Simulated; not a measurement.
# F6MnRb2Na, r2SCAN: a self-consistent calculation at fixed positions

Program: an electronic-structure code (development build), plane waves with its own PAW datasets. The cell matches entry 1532271 of the Crystallography Open Database, at 0.990 times its volume per atom.

## Input

Lengths are in Å, energies in eV and positions fractional. Keys for the starting density, mixing and convergence are left out.

```yaml
crystal:
  lattice:
    - [0.0, 5.895451, 0.0]
    - [5.895451, 0.0, 0.0]
    - [2.947725, 2.947725, -4.315689]
  atoms:
    - { symbol: F, position: [0.231, 0.231, 0.538] }
    - { symbol: F, position: [0.769, 0.769, 0.462] }
    - { symbol: Mn, position: [0.0, 0.0, 0.0] }
    - { symbol: Rb, position: [0.75, 0.25, 0.5] }
    - { symbol: Rb, position: [0.25, 0.75, 0.5] }
    - { symbol: F, position: [0.221, 0.221, 0.0] }
    - { symbol: F, position: [0.221, 0.779, 0.0] }
    - { symbol: F, position: [0.779, 0.779, 0.0] }
    - { symbol: F, position: [0.779, 0.221, 0.0] }
    - { symbol: Na, position: [0.5, 0.5, 0.0] }
kpoints:
  mp_grid: { grid: [4, 4, 4], shift: [0.0, 0.0, 0.5] }
magnetization:
  spin_polarized: false
scf:
  occupations: { method: fermi_dirac }
  lower_state_search: "off"
hamiltonian:
  pseudopotentials: { kind: paw }
  xc: r2scan
basis:
  ecutwfc: 500
```

## Result

- Free energy: -16817.6200 eV per cell, -1681.7620 eV per atom (its zero depends on the PAW datasets)
- Energy extrapolated to zero smearing: -16817.4377 eV per cell
- Valence electrons: 84
- k-points at the start of the run: 11
- Spin: not polarised

Electrons near each atom are the smooth valence density's integral over a sphere (radii in Å: F 0.96, Mn 1.40, Rb 1.40, Na 1.40). The spheres may overlap, only waves up to 11 Å⁻¹ are summed, and the values aren't ionic charges.

| Atom | Electrons |
|---|---|
| F 1 | 6.73 |
| F 2 | 6.73 |
| Mn 3 | 15.75 |
| Rb 4 | 7.47 |
| Rb 5 | 7.47 |
| F 6 | 6.76 |
| F 7 | 6.76 |
| F 8 | 6.76 |
| F 9 | 6.76 |
| Na 10 | 8.35 |

Long-wave Fourier components of the smooth valence density, as the integral over the cell of the density times exp(-iG·r), in electrons:

| h k l | d, Å | Re | Im |
|---|---|---|---|
| 0 1 0 | 4.868 | 11.1 | 0.00 |
| 0 1 1 | 4.868 | 11.1 | 0.00 |
| 1 0 0 | 4.868 | 11.1 | 0.00 |
| 1 0 1 | 4.868 | 11.1 | 0.00 |
| 0 0 1 | 4.316 | 20.6 | 0.00 |
| 1 1 1 | 4.169 | 21.2 | 0.00 |
| 1 -1 0 | 4.169 | 21.2 | 0.00 |
| 1 -1 1 | 2.998 | 15.2 | 0.00 |
| 1 -1 -1 | 2.998 | 15.2 | 0.00 |
| 1 1 0 | 2.998 | 15.2 | 0.00 |
| 1 1 2 | 2.998 | 15.2 | 0.00 |
| 0 2 1 | 2.948 | 15.4 | 0.00 |
| 2 0 1 | 2.948 | 15.4 | 0.00 |
| 0 1 2 | 2.586 | 3.16 | 0.00 |

This state isn't known to be the ground state. Spin polarisation was switched off, and a magnetic state may lie much lower.
